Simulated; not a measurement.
# Ag3P, HSE06 with spin-orbit coupling: a self-consistent calculation at fixed positions

Program: an electronic-structure code (development build), plane waves with its own PAW datasets. The cell is a known structure type with other elements put in, at an estimated volume. It was generated, and needn't be a real material.

## Input

Lengths are in Å, energies in eV and positions fractional. Keys for the starting density, mixing and convergence are left out.

```yaml
crystal:
  lattice:
    - [4.142937, 0.0, 0.0]
    - [0.0, 4.142937, 0.0]
    - [0.0, 0.0, 4.142937]
  atoms:
    - { symbol: Ag, position: [0.0, 0.5, 0.5] }
    - { symbol: Ag, position: [0.5, 0.0, 0.5] }
    - { symbol: Ag, position: [0.5, 0.5, 0.0] }
    - { symbol: P, position: [0.0, 0.0, 0.0] }
kpoints:
  mp_grid: { grid: [3, 3, 3], shift: [0, 0, 0] }
magnetization:
  noncollinear: true
  spin_orbit: true
scf:
  occupations: { method: fermi_dirac }
hamiltonian:
  pseudopotentials: { kind: paw_fr }
  xc: hse06
basis:
  ecutwfc: 420
```

## Result

The hybrid ran on the mesh above. Its free energy and density were then corrected to a 4×4×4 mesh, by adding the change that a PBE run showed between the two meshes.

- Free energy: -23533.5670 eV per cell, -5883.3918 eV per atom (its zero depends on the PAW datasets)
- Valence electrons: 62
- k-points at the start of the run: 4
- Spin: spinor wavefunctions, with every site's spin moment under 0.01 μB

Electrons near each atom are the smooth valence density's integral over a sphere (radii in Å: Ag 1.40, P 1.39). The spheres may overlap, only waves up to 11 Å⁻¹ are summed, and the values aren't ionic charges.

| Atom | Electrons |
|---|---|
| Ag 1 | 18.04 |
| Ag 2 | 18.04 |
| Ag 3 | 18.04 |
| P 4 | 4.17 |

Long-wave Fourier components of the smooth valence density, as its integral over the cell times exp(-iG·r), in electrons:

| h k l | d, Å | Re | Im |
|---|---|---|---|
| 0 0 1 | 4.143 | -12.3 | 0.00 |
| 0 1 0 | 4.143 | -12.3 | 0.00 |
| 1 0 0 | 4.143 | -12.3 | 0.00 |
| 0 1 1 | 2.929 | -10.8 | 0.00 |
| 0 1 -1 | 2.929 | -10.8 | 0.00 |
| 1 0 1 | 2.929 | -10.8 | 0.00 |
| 1 0 -1 | 2.929 | -10.8 | 0.00 |
| 1 1 0 | 2.929 | -10.8 | 0.00 |
| 1 -1 0 | 2.929 | -10.8 | 0.00 |
| 1 1 1 | 2.392 | 32.0 | 0.00 |
| 1 1 -1 | 2.392 | 32.0 | 0.00 |
| 1 -1 1 | 2.392 | 32.0 | 0.00 |
| 1 -1 -1 | 2.392 | 32.0 | 0.00 |
| 0 0 2 | 2.071 | 26.8 | 0.00 |

This state isn't known to be the ground state.
